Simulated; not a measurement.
# Fe2Cr, revPBE: a self-consistent calculation at fixed positions

Program: an electronic-structure code (development build), plane waves with its own PAW datasets. The cell is a known structure type with other elements put in, at an estimated volume. It was generated, and needn't be a real material.

## Input

Lengths are in Å, energies in eV and positions fractional. Keys for the starting density, mixing and convergence are left out.

```yaml
crystal:
  lattice:
    - [2.53113658, 0.0, 0.0]
    - [-1.26556829, 2.19202857, 0.0]
    - [0.0, 0.0, 6.19986717]
  atoms:
    - { symbol: Fe, position: [0.0, 0.0, 0.0], spin: 3.34, spin_axis: [0.92253, 0.1001, 0.37272] }
    - { symbol: Cr, position: [0.333333333, 0.666666667, 0.333333333], spin: 2.5, spin_axis: [-0.99223, 0.07386, -0.10011] }
    - { symbol: Fe, position: [0.666666667, 0.333333333, 0.666666667], spin: 3.34, spin_axis: [0.95334, -0.23975, -0.18346] }
kpoints:
  mp_grid: { grid: [8, 8, 3], shift: [0.0, 0.0, 0.0] }
magnetization:
  noncollinear: true
  spin_orbit: false
scf:
  occupations: { method: fermi_dirac }
hamiltonian:
  pseudopotentials: { kind: paw }
  xc: revpbe
basis:
  ecutwfc: 420
```

## Result

The moments were held by a constraint that the input above leaves out: spin_locking {"lock_directions": true}.

- Free energy: -12348.2532 eV per cell, -4116.0844 eV per atom (its zero depends on the PAW datasets)
- Energy extrapolated to zero smearing: -12348.1870 eV per cell
- Valence electrons: 46
- k-points at the start of the run: 45
- Spin: spinor wavefunctions
- Total spin moment of the cell: about (2.3, -0.2, 0.2) μB

Electrons near each atom are the smooth valence density's integral over a sphere (radii in Å: Fe 1.40, Cr 1.40). The spheres may overlap, only waves up to 11 Å⁻¹ are summed, and the values aren't ionic charges. The spin moments are the program's own, under a smooth weight round each atom that overlaps its neighbours', so an atom can show some of a neighbour's spin and they needn't add up to the total.

| Atom | Electrons | Spin moment (x, y, z), μB |
|---|---|---|
| Fe 1 | 16.07 | 1.45, 0.16, 0.58 |
| Cr 2 | 13.91 | -0.63, 0.05, -0.06 |
| Fe 3 | 16.07 | 1.50, -0.38, -0.29 |

Long-wave Fourier components of the smooth valence density, as its integral over the cell times exp(-iG·r), in electrons:

| h k l | d, Å | Re | Im |
|---|---|---|---|
| 0 0 1 | 6.200 | 1.03 | 1.78 |
| 0 0 2 | 3.100 | 1.04 | -1.80 |
| 0 1 0 | 2.192 | 0.94 | -1.64 |
| 1 0 0 | 2.192 | 0.94 | 1.64 |
| 1 -1 0 | 2.192 | 0.94 | -1.64 |
| 0 1 1 | 2.067 | 24.0 | 0.00 |
| 0 1 -1 | 2.067 | 0.93 | 1.61 |
| 1 0 1 | 2.067 | 0.93 | -1.61 |
| 1 0 -1 | 2.067 | 24.0 | 0.00 |
| 1 -1 1 | 2.067 | 24.0 | 0.00 |
| 1 -1 -1 | 2.067 | 0.93 | 1.61 |
| 0 0 3 | 2.067 | 24.0 | 0.00 |
| 0 1 2 | 1.790 | 0.83 | 1.44 |
| 0 1 -2 | 1.790 | 20.6 | 0.00 |
